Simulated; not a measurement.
# Sc2Ru2, a composed functional: a self-consistent calculation at fixed positions

Program: an electronic-structure code (development build), plane waves with its own PAW datasets. The cell is strained, with displaced atoms. It was generated, and needn't be a real material.

## Input

Lengths are in Å, energies in eV and positions fractional. Keys for the starting density, mixing and convergence are left out.

```yaml
crystal:
  lattice:
    - [3.228617, 0.078941, -3.161078]
    - [0.022138, 3.245775, -0.056803]
    - [3.265124, -0.034664, 3.197585]
  atoms:
    - { symbol: Sc, position: [0.015656, 0.514255, 0.514217] }
    - { symbol: Sc, position: [0.482128, 0.469835, 0.991917] }
    - { symbol: Ru, position: [0.018284, 0.987404, 0.983609] }
    - { symbol: Ru, position: [0.499645, 0.972872, 0.52444] }
kpoints:
  mp_grid: { grid: [4, 6, 4], shift: [0.0, 0.5, 0.0] }
magnetization:
  spin_polarized: false
scf:
  occupations: { method: cold, width: 0.031 }
  lower_state_search: "off"
hamiltonian:
  pseudopotentials: { kind: paw }
  xc: { exchange: pbe, correlation: pbe }
basis:
  ecutwfc: 420
```

## Result

- Free energy: -16030.6952 eV per cell, -4007.6738 eV per atom (its zero depends on the PAW datasets)
- Energy extrapolated to zero smearing: -16030.6955 eV per cell
- Valence electrons: 54
- k-points at the start of the run: 48
- Spin: not polarised

Electrons near each atom are the smooth valence density's integral over a sphere (radii in Å: Sc 1.40, Ru 1.40). The spheres may overlap, only waves up to 11 Å⁻¹ are summed, and the values aren't ionic charges.

| Atom | Electrons |
|---|---|
| Sc 1 | 9.87 |
| Sc 2 | 9.89 |
| Ru 3 | 15.19 |
| Ru 4 | 15.18 |

Long-wave Fourier components of the smooth valence density, as its integral over the cell times exp(-iG·r), in electrons:

| h k l | d, Å | Re | Im |
|---|---|---|---|
| 0 0 1 | 4.569 | 0.11 | 4.48 |
| 1 0 0 | 4.515 | -0.08 | -3.27 |
| 1 0 1 | 3.247 | 7.28 | -1.54 |
| 0 1 0 | 3.244 | 7.16 | 1.93 |
| 1 0 -1 | 3.178 | 6.70 | -0.98 |
| 1 1 0 | 2.679 | -0.03 | 0.98 |
| 0 1 -1 | 2.665 | 0.51 | -3.74 |
| 0 1 1 | 2.626 | -0.07 | -0.95 |
| 1 -1 0 | 2.592 | -0.06 | -0.61 |
| 1 1 -1 | 2.311 | 23.5 | 2.05 |
| 1 1 1 | 2.311 | 23.6 | 0.97 |
| 0 0 2 | 2.284 | 23.2 | -1.06 |
| 1 -1 1 | 2.279 | 23.3 | -3.47 |
| 2 0 0 | 2.258 | 23.0 | -1.43 |

This state isn't known to be the ground state.
